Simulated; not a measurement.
# Sm2Pt3Mg3, PBE: a self-consistent calculation at fixed positions

Program: an electronic-structure code (development build), plane waves with its own PAW datasets. The cell is a crystal's, with a point defect. It was generated, and needn't be a real material.

## Input

Lengths are in Å, energies in eV and positions fractional. Keys for the starting density, mixing and convergence are left out.

```yaml
crystal:
  lattice:
    - [3.66275, 6.467763, -0.174961]
    - [-3.759867, 6.523833, -0.096348]
    - [-0.043306, -0.08629, 4.176203]
  atoms:
    - { symbol: Sm, position: [0.407979, 0.564633, 0.049306] }
    - { symbol: Sm, position: [0.638401, 0.939146, 0.903643] }
    - { symbol: Pt, position: [0.982029, 0.993044, 0.088693] }
    - { symbol: Mg, position: [0.775537, 0.254966, 0.507444] }
    - { symbol: Mg, position: [0.260767, 0.007351, 0.527872] }
    - { symbol: Mg, position: [0.024649, 0.779456, 0.547245] }
    - { symbol: Pt, position: [0.349766, 0.310146, 0.488587] }
    - { symbol: Pt, position: [0.646954, 0.671145, 0.450552] }
kpoints:
  mp_grid: { grid: [3, 3, 4], shift: [0.5, 0.0, 0.5] }
magnetization:
  spin_polarized: false
scf:
  occupations: { method: fermi_dirac }
  lower_state_search: "off"
hamiltonian:
  pseudopotentials: { kind: paw }
  xc: pbe
basis:
  ecutwfc: 420
```

## Result

- Free energy: -59824.1669 eV per cell, -7478.0209 eV per atom (its zero depends on the PAW datasets)
- Energy extrapolated to zero smearing: -59823.3164 eV per cell
- Valence electrons: 116
- k-points at the start of the run: 18
- Spin: not polarised

Electrons near each atom are the smooth valence density's integral over a sphere (radii in Å: Sm 1.40, Pt 1.40, Mg 1.40). The spheres may overlap, only waves up to 11 Å⁻¹ are summed, and the values aren't ionic charges.

| Atom | Electrons |
|---|---|
| Sm 1 | 13.73 |
| Sm 2 | 13.79 |
| Pt 3 | 17.07 |
| Mg 4 | 9.05 |
| Mg 5 | 9.03 |
| Mg 6 | 9.20 |
| Pt 7 | 16.87 |
| Pt 8 | 16.99 |

Long-wave Fourier components of the smooth valence density, as its integral over the cell times exp(-iG·r), in electrons:

| h k l | d, Å | Re | Im |
|---|---|---|---|
| 1 1 0 | 6.491 | 12.8 | 7.99 |
| 0 1 0 | 6.487 | 13.0 | 9.77 |
| 1 0 0 | 6.399 | -13.5 | 3.08 |
| 0 0 1 | 4.173 | -19.1 | -5.49 |
| 1 2 0 | 3.764 | 8.33 | -1.79 |
| 2 1 0 | 3.713 | 31.1 | 3.76 |
| 1 -1 0 | 3.710 | 32.8 | 3.72 |
| 1 1 -1 | 3.579 | 19.8 | 21.2 |
| 1 0 -1 | 3.560 | 5.67 | 6.74 |
| 0 1 -1 | 3.513 | 10.8 | 3.82 |
| 0 1 1 | 3.506 | 11.1 | 14.3 |
| 1 1 1 | 3.445 | 10.2 | -2.11 |
| 1 0 1 | 3.434 | 2.32 | 1.22 |
| 2 2 0 | 3.245 | 6.42 | 1.02 |

This state isn't known to be the ground state.
